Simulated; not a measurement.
# SeC2, a composed functional: a self-consistent calculation at fixed positions

Program: an electronic-structure code (development build), plane waves with its own PAW datasets. The cell is a known structure type with other elements put in, at an estimated volume. It was generated, and needn't be a real material.

## Input

Lengths are in Å, energies in eV and positions fractional. Keys for the starting density, mixing and convergence are left out.

```yaml
crystal:
  lattice:
    - [0.0, 2.78808, 2.78808]
    - [2.78808, 0.0, 2.78808]
    - [2.78808, 2.78808, 0.0]
  atoms:
    - { symbol: Se, position: [0.0, 0.0, 0.0] }
    - { symbol: C, position: [0.25, 0.25, 0.25] }
    - { symbol: C, position: [0.75, 0.75, 0.75] }
kpoints:
  mp_grid: { grid: [3, 3, 3], shift: [0, 0, 0] }
magnetization:
  spin_polarized: false
scf:
  occupations: { method: fermi_dirac }
hamiltonian:
  pseudopotentials: { kind: paw }
  xc:
    exchange: pbe
    correlation: pbe
    exx: { coeff: 0.406, omega: 0.174 }
basis:
  ecutwfc: 420
```

## Result

The hybrid ran on the mesh above. Its free energy and density were then corrected to a 6×6×6 mesh, by adding the change that a PBE run showed between the two meshes.

- Free energy: -5961.4012 eV per cell, -1987.1337 eV per atom (its zero depends on the PAW datasets)
- Valence electrons: 24
- k-points at the start of the run: 4
- Spin: not polarised

Electrons near each atom are the smooth valence density's integral over a sphere (radii in Å: Se 1.40, C 1.06). The spheres may overlap, only waves up to 11 Å⁻¹ are summed, and the values aren't ionic charges.

| Atom | Electrons |
|---|---|
| Se 1 | 14.77 |
| C 2 | 3.14 |
| C 3 | 3.14 |

Long-wave Fourier components of the smooth valence density, as its integral over the cell times exp(-iG·r), in electrons:

| h k l | d, Å | Re | Im |
|---|---|---|---|
| 0 0 1 | 3.219 | 11.2 | 0.00 |
| 0 1 0 | 3.219 | 11.2 | 0.00 |
| 1 0 0 | 3.219 | 11.2 | 0.00 |
| 1 1 1 | 3.219 | 11.2 | 0.00 |
| 0 1 1 | 2.788 | 6.27 | 0.00 |
| 1 0 1 | 2.788 | 6.27 | 0.00 |
| 1 1 0 | 2.788 | 6.27 | 0.00 |
| 1 -1 0 | 1.972 | 9.62 | 0.00 |
| 0 1 -1 | 1.972 | 9.62 | 0.00 |
| 1 0 -1 | 1.972 | 9.62 | 0.00 |
| 1 1 2 | 1.972 | 9.62 | 0.00 |
| 1 2 1 | 1.972 | 9.62 | 0.00 |
| 2 1 1 | 1.972 | 9.62 | 0.00 |
| 1 -1 1 | 1.681 | 6.43 | 0.00 |

This state isn't known to be the ground state.
